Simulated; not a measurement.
# BeK3As2, a composed functional: a self-consistent calculation at fixed positions

Program: an electronic-structure code (development build), plane waves with its own PAW datasets. The cell is a crystal's, with a point defect. It was generated, and needn't be a real material.

## Input

Lengths are in Å, energies in eV and positions fractional. Keys for the starting density, mixing and convergence are left out.

```yaml
crystal:
  lattice:
    - [2.844977, 4.889633, 0.031418]
    - [-2.80547, 4.866823, 0.049832]
    - [-0.041047, -3.181132, 8.519657]
  atoms:
    - { symbol: Be, position: [0.011051, 0.986216, 0.996385] }
    - { symbol: K, position: [0.380467, 0.347511, 0.109721] }
    - { symbol: As, position: [0.069153, 0.085978, 0.254575] }
    - { symbol: As, position: [0.90009, 0.934045, 0.759006] }
    - { symbol: K, position: [0.183751, 0.215091, 0.621598] }
    - { symbol: K, position: [0.814782, 0.780184, 0.391971] }
kpoints:
  mp_grid: { grid: [3, 3, 1], shift: [0, 0, 0] }
magnetization:
  spin_polarized: false
scf:
  occupations: { method: methfessel_paxton, width: 0.2347 }
hamiltonian:
  pseudopotentials: { kind: paw }
  xc:
    exchange: pbe
    correlation: pbe
    exx: { coeff: 0.226, omega: 0.131 }
basis:
  ecutwfc: 420
```

## Result

The hybrid ran on the mesh above. Its free energy and density were then corrected to a 4×4×2 mesh, by adding the change that a PBE run showed between the two meshes.

- Free energy: -14423.9035 eV per cell, -2403.9839 eV per atom (its zero depends on the PAW datasets)
- Valence electrons: 59
- k-points at the start of the run: 5
- Spin: not polarised

Electrons near each atom are the smooth valence density's integral over a sphere (radii in Å: Be 1.31, K 1.40, As 1.40). The spheres may overlap, only waves up to 11 Å⁻¹ are summed, and the values aren't ionic charges.

| Atom | Electrons |
|---|---|
| Be 1 | 1.92 |
| K 2 | 7.82 |
| As 3 | 14.01 |
| As 4 | 14.01 |
| K 5 | 7.83 |
| K 6 | 7.85 |

Long-wave Fourier components of the smooth valence density, as its integral over the cell times exp(-iG·r), in electrons:

| h k l | d, Å | Re | Im |
|---|---|---|---|
| 0 0 1 | 8.546 | -3.77 | -4.62 |
| 1 0 0 | 4.822 | 23.6 | -2.56 |
| 0 1 0 | 4.799 | 22.8 | -6.83 |
| 1 1 -1 | 4.777 | 21.1 | 6.43 |
| 1 1 0 | 4.584 | 2.75 | 6.78 |
| 1 0 -1 | 4.578 | 1.09 | -5.36 |
| 0 1 -1 | 4.533 | 2.88 | -7.32 |
| 0 0 2 | 4.273 | -20.7 | -4.30 |
| 0 1 1 | 3.905 | -9.55 | -0.63 |
| 1 0 1 | 3.901 | -13.1 | -1.21 |
| 1 1 -2 | 3.851 | -11.4 | -0.46 |
| 1 1 1 | 3.564 | -3.46 | 4.84 |
| 1 0 -2 | 3.540 | -3.75 | -7.32 |
| 0 1 -2 | 3.507 | -3.37 | -3.40 |

This state isn't known to be the ground state.
